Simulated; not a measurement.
# AuAgCs2Cl6, r2SCAN: a self-consistent calculation at fixed positions

Program: an electronic-structure code (development build), plane waves with its own PAW datasets. The cell is a known structure type with other elements put in, at an estimated volume, with no exact symmetry. It was generated, and needn't be a real material.

## Input

Lengths are in Å, energies in eV and positions fractional. Keys for the starting density, mixing and convergence are left out.

```yaml
crystal:
  lattice:
    - [-0.05427366, 7.49591805, 0.00768012]
    - [7.56441179, -0.05427366, 0.01393225]
    - [3.74467688, 3.71509352, -5.61912183]
  atoms:
    - { symbol: Au, position: [0.99708, 0.005056, 0.99798] }
    - { symbol: Ag, position: [0.507329, 0.485034, 0.014705] }
    - { symbol: Cs, position: [0.745938, 0.267127, 0.490185] }
    - { symbol: Cs, position: [0.241267, 0.742318, 0.486125] }
    - { symbol: Cl, position: [0.292823, 0.271883, 0.422851] }
    - { symbol: Cl, position: [0.682501, 0.721717, 0.588362] }
    - { symbol: Cl, position: [0.206576, 0.209003, 0.006525] }
    - { symbol: Cl, position: [0.207927, 0.793205, 0.005346] }
    - { symbol: Cl, position: [0.806505, 0.803893, 0.951886] }
    - { symbol: Cl, position: [0.780129, 0.215172, 0.002525] }
kpoints:
  mp_grid: { grid: [3, 3, 3], shift: [0.5, 0.5, 0.0] }
magnetization:
  spin_polarized: false
scf:
  occupations: { method: gaussian, width: 0.017 }
  lower_state_search: "off"
hamiltonian:
  pseudopotentials: { kind: paw }
  xc: r2scan
basis:
  ecutwfc: 500
```

## Result

- Free energy: -38653.3629 eV per cell, -3865.3363 eV per atom (its zero depends on the PAW datasets)
- Energy extrapolated to zero smearing: -38653.3629 eV per cell
- Valence electrons: 98
- k-points at the start of the run: 14
- Spin: not polarised

Electrons near each atom are the smooth valence density's integral over a sphere (radii in Å: Au 1.40, Ag 1.40, Cs 1.40, Cl 1.28). The spheres may overlap, only waves up to 11 Å⁻¹ are summed, and the values aren't ionic charges.

| Atom | Electrons |
|---|---|
| Au 1 | 18.07 |
| Ag 2 | 18.02 |
| Cs 3 | 6.66 |
| Cs 4 | 6.66 |
| Cl 5 | 6.26 |
| Cl 6 | 6.21 |
| Cl 7 | 6.29 |
| Cl 8 | 6.26 |
| Cl 9 | 6.23 |
| Cl 10 | 6.26 |

Long-wave Fourier components of the smooth valence density, as the integral over the cell of the density times exp(-iG·r), in electrons:

| h k l | d, Å | Re | Im |
|---|---|---|---|
| 0 1 0 | 6.290 | 3.22 | -2.33 |
| 0 1 1 | 6.268 | 1.03 | -0.24 |
| 1 0 0 | 6.245 | 2.12 | 0.73 |
| 1 0 1 | 6.233 | 1.62 | 2.91 |
| 0 0 1 | 5.630 | 32.9 | -0.70 |
| 1 -1 0 | 5.363 | 32.7 | -2.34 |
| 1 1 1 | 5.286 | 32.8 | -1.69 |
| 1 -1 1 | 3.885 | 28.7 | -0.56 |
| 1 -1 -1 | 3.881 | 31.0 | -2.79 |
| 1 1 0 | 3.861 | 30.7 | 0.54 |
| 1 1 2 | 3.846 | 29.2 | -2.60 |
| 0 2 1 | 3.782 | 29.4 | 1.07 |
| 2 0 1 | 3.748 | 28.9 | -0.39 |
| 0 1 -1 | 3.367 | 10.4 | -3.49 |

This state isn't known to be the ground state.
